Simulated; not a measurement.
# Nb4Hf6Sn6, BLYP: a self-consistent calculation at fixed positions

Program: an electronic-structure code (development build), plane waves with its own PAW datasets. The cell is a known structure type with other elements put in, then strained and with its atoms displaced. It was generated, and needn't be a real material.

## Input

Lengths are in Å, energies in eV and positions fractional. Keys for the starting density, mixing and convergence are left out.

```yaml
crystal:
  lattice:
    - [4.083582, 7.039913, -0.011547]
    - [-4.229138, 7.123949, -0.088189]
    - [0.052985, -0.039808, 5.754452]
  atoms:
    - { symbol: Nb, position: [0.339195, 0.345535, 0.001517] }
    - { symbol: Nb, position: [0.654501, 0.67759, 0.520041] }
    - { symbol: Nb, position: [0.676845, 0.667468, 0.002525] }
    - { symbol: Nb, position: [0.32565, 0.339095, 0.494945] }
    - { symbol: Hf, position: [0.250457, 0.734726, 0.241223] }
    - { symbol: Hf, position: [0.247806, 0.009233, 0.739872] }
    - { symbol: Hf, position: [0.001236, 0.228772, 0.297034] }
    - { symbol: Hf, position: [0.760397, 0.235513, 0.755552] }
    - { symbol: Hf, position: [0.748659, 0.991989, 0.250424] }
    - { symbol: Hf, position: [0.005528, 0.739641, 0.756516] }
    - { symbol: Sn, position: [0.608163, 0.390606, 0.233308] }
    - { symbol: Sn, position: [0.607865, 0.991438, 0.73631] }
    - { symbol: Sn, position: [0.00533, 0.600762, 0.269837] }
    - { symbol: Sn, position: [0.388708, 0.621697, 0.740511] }
    - { symbol: Sn, position: [0.38182, 0.999828, 0.290496] }
    - { symbol: Sn, position: [0.998248, 0.380742, 0.714884] }
kpoints:
  mp_grid: { grid: [3, 3, 3], shift: [0.5, 0.5, 0.0] }
magnetization:
  spin_polarized: false
scf:
  occupations: { method: gaussian, width: 0.0122 }
  lower_state_search: "off"
hamiltonian:
  pseudopotentials: { kind: paw }
  xc: blyp
basis:
  ecutwfc: 420
```

## Result

- Free energy: -148974.1918 eV per cell, -9310.8870 eV per atom (its zero depends on the PAW datasets)
- Energy extrapolated to zero smearing: -148974.1910 eV per cell
- Valence electrons: 292
- k-points at the start of the run: 14
- Spin: not polarised

Electrons near each atom are the smooth valence density's integral over a sphere (radii in Å: Nb 1.40, Hf 1.40, Sn 1.40). The spheres may overlap, only waves up to 11 Å⁻¹ are summed, and the values aren't ionic charges.

| Atom | Electrons |
|---|---|
| Nb 1 | 11.34 |
| Nb 2 | 11.47 |
| Nb 3 | 11.33 |
| Nb 4 | 11.43 |
| Hf 5 | 23.96 |
| Hf 6 | 24.01 |
| Hf 7 | 24.01 |
| Hf 8 | 23.91 |
| Hf 9 | 23.89 |
| Hf 10 | 23.93 |
| Sn 11 | 12.66 |
| Sn 12 | 12.69 |
| Sn 13 | 12.69 |
| Sn 14 | 12.68 |
| Sn 15 | 12.69 |
| Sn 16 | 12.74 |

Long-wave Fourier components of the smooth valence density, as its integral over the cell times exp(-iG·r), in electrons:

| h k l | d, Å | Re | Im |
|---|---|---|---|
| 0 1 0 | 7.231 | 13.0 | 1.35 |
| 1 0 0 | 7.105 | 13.3 | -2.33 |
| 1 1 0 | 7.080 | 11.8 | 1.11 |
| 0 0 1 | 5.753 | -12.7 | 1.88 |
| 0 1 -1 | 4.553 | -5.14 | 5.84 |
| 1 1 -1 | 4.495 | 2.53 | 14.9 |
| 1 0 1 | 4.490 | -7.46 | 6.06 |
| 0 1 1 | 4.453 | -3.85 | 8.46 |
| 1 0 -1 | 4.452 | -5.08 | 2.76 |
| 1 1 1 | 4.436 | 12.5 | 8.12 |
| 1 -1 0 | 4.155 | -29.7 | 8.35 |
| 1 2 0 | 4.140 | -37.9 | -10.8 |
| 2 1 0 | 4.069 | -27.8 | -1.71 |
| 0 2 0 | 3.616 | -28.7 | -12.4 |

This state isn't known to be the ground state.
